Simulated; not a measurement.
# GeBaGaH, r2SCAN: a self-consistent calculation at fixed positions

Program: an electronic-structure code (development build), plane waves with its own PAW datasets. The cell is a slab in vacuum. It was generated, and needn't be a real material.

## Input

Lengths are in Å, energies in eV and positions fractional. Keys for the starting density, mixing and convergence are left out.

```yaml
crystal:
  lattice:
    - [6.87103, 0.0, 0.0]
    - [-2.628222, 6.365516, 0.0]
    - [0.0, 0.0, 12.456152]
  atoms:
    - { symbol: Ge, position: [0.39404, 0.212548, 0.035354] }
    - { symbol: Ba, position: [0.305647, 0.702207, 0.094466] }
    - { symbol: Ga, position: [0.746767, 0.600507, 0.020459] }
    - { symbol: H, position: [0.012957, 0.332124, 0.12388] }
kpoints:
  mp_grid: { grid: [3, 3, 1], shift: [0.0, 0.0, 0.0] }
magnetization:
  spin_polarized: false
scf:
  occupations: { method: fermi_dirac, width: 0.0323 }
  lower_state_search: "off"
hamiltonian:
  pseudopotentials: { kind: paw }
  xc: r2scan
basis:
  ecutwfc: 500
```

## Result

- Free energy: -14069.5059 eV per cell, -3517.3765 eV per atom (its zero depends on the PAW datasets)
- Energy extrapolated to zero smearing: -14069.4940 eV per cell
- Valence electrons: 38
- k-points at the start of the run: 5
- Spin: not polarised

Electrons near each atom are the smooth valence density's integral over a sphere (radii in Å: Ge 1.40, Ba 1.40, Ga 1.40, H 0.66). The spheres may overlap, only waves up to 11 Å⁻¹ are summed, and the values aren't ionic charges.

| Atom | Electrons |
|---|---|
| Ge 1 | 12.48 |
| Ba 2 | 7.30 |
| Ga 3 | 11.59 |
| H 4 | 0.54 |

Long-wave Fourier components of the smooth valence density, as the integral over the cell of the density times exp(-iG·r), in electrons:

| h k l | d, Å | Re | Im |
|---|---|---|---|
| 0 0 1 | 12.456 | 34.2 | -10.4 |
| 0 1 0 | 6.365 | -9.23 | 0.29 |
| 1 0 0 | 6.351 | -11.6 | -3.03 |
| 0 0 2 | 6.228 | 25.5 | -16.3 |
| 1 -1 0 | 5.717 | 6.46 | -15.5 |
| 0 1 1 | 5.668 | -7.35 | 1.76 |
| 0 1 -1 | 5.668 | -9.47 | -2.45 |
| 1 0 1 | 5.658 | -14.8 | 1.14 |
| 1 0 -1 | 5.658 | -7.11 | -4.25 |
| 1 -1 1 | 5.196 | 6.44 | -14.7 |
| 1 -1 -1 | 5.196 | 8.00 | -16.9 |
| 0 1 2 | 4.452 | -5.49 | 1.41 |
| 0 1 -2 | 4.452 | -7.58 | -4.93 |
| 1 0 2 | 4.447 | -14.6 | 6.60 |

This state isn't known to be the ground state.
